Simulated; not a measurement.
# Ir2Ti2O5, PBE: a self-consistent calculation at fixed positions

Program: an electronic-structure code (development build), plane waves with its own PAW datasets. The cell is a crystal's, with a point defect. It was generated, and needn't be a real material.

## Input

Lengths are in Å, energies in eV and positions fractional. Keys for the starting density, mixing and convergence are left out.

```yaml
crystal:
  lattice:
    - [2.401923, -1.654609, -4.185415]
    - [-0.001832, 3.037087, -4.24228]
    - [3.166924, 1.63181, 4.17224]
  atoms:
    - { symbol: Ir, position: [0.355201, 0.346933, 0.066397] }
    - { symbol: Ir, position: [0.677884, 0.64612, 0.966545] }
    - { symbol: Ti, position: [0.134788, 0.1428, 0.433342] }
    - { symbol: Ti, position: [0.858153, 0.854828, 0.567877] }
    - { symbol: O, position: [0.568779, 0.945034, 0.745737] }
    - { symbol: O, position: [0.265644, 0.551446, 0.755252] }
    - { symbol: O, position: [0.441178, 0.049888, 0.231495] }
    - { symbol: O, position: [0.771364, 0.43059, 0.258952] }
    - { symbol: O, position: [0.061743, 0.74339, 0.246477] }
kpoints:
  mp_grid: { grid: [4, 4, 4], shift: [0.5, 0.5, 0.5] }
magnetization:
  spin_polarized: false
scf:
  occupations: { method: fermi_dirac }
  lower_state_search: "off"
hamiltonian:
  pseudopotentials: { kind: paw }
  xc: pbe
basis:
  ecutwfc: 420
```

## Result

- Free energy: -31705.8161 eV per cell, -3522.8685 eV per atom (its zero depends on the PAW datasets)
- Energy extrapolated to zero smearing: -31705.7037 eV per cell
- Valence electrons: 88
- k-points at the start of the run: 32
- Spin: not polarised

Electrons near each atom are the smooth valence density's integral over a sphere (radii in Å: Ir 1.40, Ti 1.40, O 0.95). The spheres may overlap, only waves up to 11 Å⁻¹ are summed, and the values aren't ionic charges.

| Atom | Electrons |
|---|---|
| Ir 1 | 16.22 |
| Ir 2 | 16.12 |
| Ti 3 | 11.30 |
| Ti 4 | 11.21 |
| O 5 | 5.71 |
| O 6 | 5.68 |
| O 7 | 5.76 |
| O 8 | 5.74 |
| O 9 | 5.77 |

Long-wave Fourier components of the smooth valence density, as its integral over the cell times exp(-iG·r), in electrons:

| h k l | d, Å | Re | Im |
|---|---|---|---|
| 0 0 1 | 4.686 | 8.56 | -7.69 |
| 0 1 0 | 4.380 | -4.10 | 4.45 |
| 1 0 0 | 4.275 | -6.26 | -0.03 |
| 1 1 -1 | 4.201 | -0.83 | 1.65 |
| 0 1 -1 | 3.807 | -9.12 | -0.86 |
| 1 1 0 | 3.788 | -17.0 | 5.14 |
| 1 0 -1 | 3.770 | -14.7 | 4.70 |
| 0 1 1 | 2.813 | -28.3 | 1.04 |
| 1 0 1 | 2.772 | -22.7 | -2.72 |
| 1 1 -2 | 2.725 | -23.1 | -7.47 |
| 1 -1 0 | 2.635 | 19.3 | -4.79 |
| 1 2 -1 | 2.606 | 20.3 | -2.44 |
| 2 1 -1 | 2.550 | 20.0 | 2.78 |
| 1 1 1 | 2.398 | -7.95 | -0.55 |

This state isn't known to be the ground state.
